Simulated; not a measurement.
# CrCl6Mg, PBE: a self-consistent calculation at fixed positions

Program: an electronic-structure code (development build), plane waves with its own PAW datasets. The cell is a known structure type with other elements put in, at an estimated volume. It was generated, and needn't be a real material.

## Input

Lengths are in Å, energies in eV and positions fractional. Keys for the starting density, mixing and convergence are left out.

```yaml
crystal:
  lattice:
    - [6.462115, 0.0, 0.0]
    - [-3.231058, 5.596362, 0.0]
    - [0.0, -3.730904, 5.560897]
  atoms:
    - { symbol: Cr, position: [0.0, 0.0, 0.0] }
    - { symbol: Cl, position: [0.245, 0.9, 0.76] }
    - { symbol: Cl, position: [0.86, 0.105, 0.76] }
    - { symbol: Cl, position: [0.655, 0.515, 0.76] }
    - { symbol: Cl, position: [0.755, 0.1, 0.24] }
    - { symbol: Cl, position: [0.14, 0.895, 0.24] }
    - { symbol: Cl, position: [0.345, 0.485, 0.24] }
    - { symbol: Mg, position: [0.5, 0.0, 0.5] }
kpoints:
  mp_grid: { grid: [4, 4, 3], shift: [0.0, 0.0, 0.5] }
magnetization:
  spin_polarized: false
scf:
  occupations: { method: fermi_dirac }
  lower_state_search: "off"
hamiltonian:
  pseudopotentials: { kind: paw }
  xc: pbe
basis:
  ecutwfc: 420
```

## Result

- Free energy: -11786.6641 eV per cell, -1473.3330 eV per atom (its zero depends on the PAW datasets)
- Energy extrapolated to zero smearing: -11786.4973 eV per cell
- Valence electrons: 66
- k-points at the start of the run: 26
- Spin: not polarised

Electrons near each atom are the smooth valence density's integral over a sphere (radii in Å: Cr 1.40, Cl 1.28, Mg 1.40). The spheres may overlap, only waves up to 11 Å⁻¹ are summed, and the values aren't ionic charges.

| Atom | Electrons |
|---|---|
| Cr 1 | 13.28 |
| Cl 2 | 6.20 |
| Cl 3 | 6.20 |
| Cl 4 | 6.20 |
| Cl 5 | 6.20 |
| Cl 6 | 6.20 |
| Cl 7 | 6.20 |
| Mg 8 | 8.99 |

Long-wave Fourier components of the smooth valence density, as its integral over the cell times exp(-iG·r), in electrons:

| h k l | d, Å | Re | Im |
|---|---|---|---|
| 0 0 1 | 5.561 | 5.60 | 0.00 |
| 1 0 0 | 5.306 | 4.58 | 0.00 |
| 1 -1 0 | 5.306 | 4.58 | 0.00 |
| 0 1 -1 | 5.306 | 4.58 | 0.00 |
| 0 1 0 | 4.647 | 25.7 | 0.00 |
| 1 0 -1 | 4.647 | 25.7 | 0.00 |
| 1 -1 1 | 4.647 | 25.7 | 0.00 |
| 1 0 1 | 3.344 | 12.3 | 0.00 |
| 1 -1 -1 | 3.344 | 12.3 | 0.00 |
| 0 1 -2 | 3.344 | 12.3 | 0.00 |
| 1 1 -1 | 3.231 | 6.76 | 0.00 |
| 2 -1 0 | 3.231 | 6.76 | 0.00 |
| 1 -2 1 | 3.231 | 6.76 | 0.00 |
| 1 0 -2 | 2.866 | 1.83 | 0.00 |

This state isn't known to be the ground state.
